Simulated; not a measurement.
# Ca4S8Ag4, a composed functional: a self-consistent calculation at fixed positions

Program: an electronic-structure code (development build), plane waves with its own PAW datasets. The cell is a known structure type with other elements put in, then strained and with its atoms displaced. It was generated, and needn't be a real material.

## Input

Lengths are in Å, energies in eV and positions fractional. Keys for the starting density, mixing and convergence are left out.

```yaml
crystal:
  lattice:
    - [6.620505, 0.039626, 0.001714]
    - [0.043768, 7.18791, -0.017713]
    - [-1.05042, -0.022884, 6.669565]
  atoms:
    - { symbol: Ca, position: [0.822666, 0.077862, 0.210718] }
    - { symbol: Ca, position: [0.216077, 0.557394, 0.30666] }
    - { symbol: Ca, position: [0.163834, 0.942288, 0.798777] }
    - { symbol: Ca, position: [0.826319, 0.463303, 0.69337] }
    - { symbol: S, position: [0.394359, 0.659044, 0.738248] }
    - { symbol: S, position: [0.58533, 0.128418, 0.808315] }
    - { symbol: S, position: [0.601283, 0.391044, 0.249404] }
    - { symbol: S, position: [0.447803, 0.890221, 0.239169] }
    - { symbol: Ag, position: [0.412459, 0.133563, 0.397279] }
    - { symbol: Ag, position: [0.548654, 0.664202, 0.061087] }
    - { symbol: Ag, position: [0.581203, 0.851553, 0.586734] }
    - { symbol: Ag, position: [0.361649, 0.351631, 0.914587] }
    - { symbol: S, position: [0.11583, 0.257788, 0.469756] }
    - { symbol: S, position: [0.881229, 0.721226, 0.980737] }
    - { symbol: S, position: [0.918942, 0.747639, 0.478157] }
    - { symbol: S, position: [0.076208, 0.261492, 0.011201] }
kpoints:
  mp_grid: { grid: [3, 3, 3], shift: [0.5, 0.0, 0.5] }
magnetization:
  spin_polarized: false
scf:
  occupations: { method: fermi_dirac }
  lower_state_search: "off"
hamiltonian:
  pseudopotentials: { kind: paw }
  xc:
    exchange: { pbe: { weight: 1.0, kappa: 0.667, mu: 0.1417 } }
    correlation: pbe
basis:
  ecutwfc: 420
```

## Result

- Free energy: -44383.0132 eV per cell, -2773.9383 eV per atom (its zero depends on the PAW datasets)
- Energy extrapolated to zero smearing: -44382.8114 eV per cell
- Valence electrons: 164
- k-points at the start of the run: 14
- Spin: not polarised

Electrons near each atom are the smooth valence density's integral over a sphere (radii in Å: Ca 1.40, S 1.32, Ag 1.40). The spheres may overlap, only waves up to 11 Å⁻¹ are summed, and the values aren't ionic charges.

| Atom | Electrons |
|---|---|
| Ca 1 | 8.53 |
| Ca 2 | 8.53 |
| Ca 3 | 8.48 |
| Ca 4 | 8.48 |
| S 5 | 5.62 |
| S 6 | 5.33 |
| S 7 | 5.40 |
| S 8 | 5.88 |
| Ag 9 | 18.59 |
| Ag 10 | 18.65 |
| Ag 11 | 18.42 |
| Ag 12 | 18.40 |
| S 13 | 5.42 |
| S 14 | 5.31 |
| S 15 | 5.29 |
| S 16 | 5.46 |

Long-wave Fourier components of the smooth valence density, as its integral over the cell times exp(-iG·r), in electrons:

| h k l | d, Å | Re | Im |
|---|---|---|---|
| 0 1 0 | 7.188 | 1.01 | 2.64 |
| 0 0 1 | 6.670 | 2.92 | -0.97 |
| 1 0 0 | 6.540 | -44.0 | -7.89 |
| 1 0 -1 | 5.081 | -0.93 | -6.78 |
| 0 1 -1 | 4.901 | -17.1 | 1.15 |
| 0 1 1 | 4.877 | -28.8 | -4.41 |
| 1 1 0 | 4.864 | -24.5 | -3.12 |
| 1 -1 0 | 4.811 | 16.3 | 10.8 |
| 1 0 1 | 4.345 | -1.65 | -0.20 |
| 1 1 -1 | 4.173 | 17.9 | 2.99 |
| 1 -1 -1 | 4.125 | 21.2 | 4.13 |
| 1 1 1 | 3.725 | 31.7 | -2.57 |
| 1 -1 1 | 3.711 | 33.3 | 9.70 |
| 0 2 0 | 3.594 | -11.1 | -2.23 |

This state isn't known to be the ground state.
